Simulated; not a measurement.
# Pd5I2Al, a composed functional +U: a self-consistent calculation at fixed positions

Program: an electronic-structure code (development build), plane waves with its own PAW datasets. The cell is strained, with displaced atoms. It was generated, and needn't be a real material.

## Input

Lengths are in Å, energies in eV and positions fractional. Keys for the starting density, mixing and convergence are left out.

```yaml
crystal:
  lattice:
    - [-0.006049, 4.040659, -0.002887]
    - [4.036107, -0.006049, -0.003587]
    - [2.023687, 2.024272, -9.747452]
  atoms:
    - { symbol: Pd, position: [0.984319, 0.955291, 0.008058] }
    - { symbol: I, position: [0.175559, 0.17713, 0.638693] }
    - { symbol: I, position: [0.823098, 0.79184, 0.373262] }
    - { symbol: Pd, position: [0.592318, 0.071416, 0.814437] }
    - { symbol: Pd, position: [0.087506, 0.639476, 0.822439] }
    - { symbol: Pd, position: [0.392828, 0.932447, 0.179969] }
    - { symbol: Pd, position: [0.88523, 0.400856, 0.178989] }
    - { symbol: Al, position: [0.507793, 0.507598, 0.000888] }
kpoints:
  mp_grid: { grid: [5, 5, 2], shift: [0.0, 0.0, 0.5] }
magnetization:
  spin_polarized: false
scf:
  occupations: { method: fermi_dirac }
  lower_state_search: "off"
hamiltonian:
  pseudopotentials: { kind: paw }
  xc:
    exchange: { pbe: { weight: 1.0, kappa: 1.276, mu: 0.1285 } }
    correlation: pbe
  hubbard:
    projectors: all-electron-ortho-atomic
    sites: [{ species: Pd, l: d, u_eff: 2.48 }]
basis:
  ecutwfc: 420
```

## Result

- Free energy: -49903.4131 eV per cell, -6237.9266 eV per atom (its zero depends on the PAW datasets)
- Energy extrapolated to zero smearing: -49903.3733 eV per cell
- Valence electrons: 127
- k-points at the start of the run: 25
- Spin: not polarised

Electrons near each atom are the smooth valence density's integral over a sphere (radii in Å: Pd 1.40, I 1.40, Al 1.40). The spheres may overlap, only waves up to 11 Å⁻¹ are summed, and the values aren't ionic charges.

| Atom | Electrons |
|---|---|
| Pd 1 | 17.60 |
| I 2 | 15.15 |
| I 3 | 15.08 |
| Pd 4 | 17.48 |
| Pd 5 | 17.55 |
| Pd 6 | 17.46 |
| Pd 7 | 17.48 |
| Al 8 | 2.18 |

Eigenvalues of the Hubbard occupation matrices (for one spin):

- Pd 1 4d: 0.92 0.92 0.93 0.96 0.99
- Pd 4 4d: 0.88 0.95 0.96 0.97 0.98
- Pd 5 4d: 0.89 0.94 0.96 0.97 0.98
- Pd 6 4d: 0.89 0.95 0.96 0.96 0.98
- Pd 7 4d: 0.89 0.95 0.96 0.96 0.98

Long-wave Fourier components of the smooth valence density, as its integral over the cell times exp(-iG·r), in electrons:

| h k l | d, Å | Re | Im |
|---|---|---|---|
| 0 0 1 | 9.744 | 27.3 | 0.09 |
| 0 0 2 | 4.872 | -24.8 | -1.87 |
| 1 0 1 | 3.958 | 22.1 | 0.89 |
| 1 0 0 | 3.955 | 23.4 | 2.35 |
| 0 1 1 | 3.954 | 18.9 | 7.41 |
| 0 1 0 | 3.951 | 25.8 | 7.05 |
| 1 0 2 | 3.433 | -7.01 | 1.65 |
| 0 1 2 | 3.431 | -19.0 | 2.00 |
| 1 0 -1 | 3.429 | -8.98 | 0.78 |
| 0 1 -1 | 3.425 | -1.99 | 0.51 |
| 0 0 3 | 3.248 | -17.8 | -4.81 |
| 1 -1 0 | 2.860 | -13.3 | -9.83 |
| 1 1 1 | 2.851 | -13.7 | 4.62 |
| 1 0 3 | 2.807 | 28.3 | -1.75 |

This state isn't known to be the ground state.
